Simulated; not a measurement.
# Ge2Ni2Y2, a composed functional: a self-consistent calculation at fixed positions

Program: an electronic-structure code (development build), plane waves with its own PAW datasets. The cell is a known structure type with other elements put in, then strained and with its atoms displaced. It was generated, and needn't be a real material.

## Input

Lengths are in Å, energies in eV and positions fractional. Keys for the starting density, mixing and convergence are left out.

```yaml
crystal:
  lattice:
    - [2.164724, 3.701697, -0.003141]
    - [-2.19009, 3.716342, -0.02176]
    - [0.030858, -0.023826, 7.065951]
  atoms:
    - { symbol: Ge, position: [0.338311, 0.334339, 0.823291] }
    - { symbol: Ge, position: [0.666223, 0.680255, 0.319] }
    - { symbol: Ni, position: [0.348368, 0.321825, 0.260921] }
    - { symbol: Ni, position: [0.667357, 0.653272, 0.746934] }
    - { symbol: "Y", position: [0.998873, 0.011531, 0.028151] }
    - { symbol: "Y", position: [0.021036, 0.992525, 0.530672] }
kpoints:
  mp_grid: { grid: [5, 5, 3], shift: [0.5, 0.5, 0.0] }
magnetization:
  spin_polarized: false
scf:
  occupations: { method: fermi_dirac }
  lower_state_search: "off"
hamiltonian:
  pseudopotentials: { kind: paw }
  xc:
    exchange: { pbe: { weight: 1.0, kappa: 0.749, mu: 0.1285 } }
    correlation: lyp
basis:
  ecutwfc: 420
```

## Result

- Free energy: -27687.2954 eV per cell, -4614.5492 eV per atom (its zero depends on the PAW datasets)
- Energy extrapolated to zero smearing: -27687.2194 eV per cell
- Valence electrons: 86
- k-points at the start of the run: 38
- Spin: not polarised

Electrons near each atom are the smooth valence density's integral over a sphere (radii in Å: Ge 1.40, Ni 1.38, Y 1.40). The spheres may overlap, only waves up to 11 Å⁻¹ are summed, and the values aren't ionic charges.

| Atom | Electrons |
|---|---|
| Ge 1 | 13.13 |
| Ge 2 | 13.15 |
| Ni 3 | 17.66 |
| Ni 4 | 17.63 |
| Y 5 | 8.90 |
| Y 6 | 8.91 |

Long-wave Fourier components of the smooth valence density, as its integral over the cell times exp(-iG·r), in electrons:

| h k l | d, Å | Re | Im |
|---|---|---|---|
| 0 0 1 | 7.066 | -1.16 | 0.04 |
| 0 1 0 | 3.766 | -12.1 | -0.90 |
| 1 0 0 | 3.744 | -14.2 | 0.13 |
| 1 1 0 | 3.709 | -11.8 | -0.70 |
| 0 0 2 | 3.533 | -30.8 | 13.5 |
| 0 1 -1 | 3.339 | 8.44 | -5.37 |
| 1 0 1 | 3.314 | -7.46 | -5.18 |
| 0 1 1 | 3.309 | -8.20 | -10.4 |
| 1 0 -1 | 3.303 | 8.52 | -7.34 |
| 1 1 -1 | 3.293 | -8.71 | 5.24 |
| 1 1 1 | 3.275 | 10.5 | 8.87 |
| 0 1 -2 | 2.591 | 23.9 | 10.3 |
| 1 0 2 | 2.575 | 28.8 | -12.6 |
| 1 1 -2 | 2.567 | 27.9 | 10.6 |

This state isn't known to be the ground state.
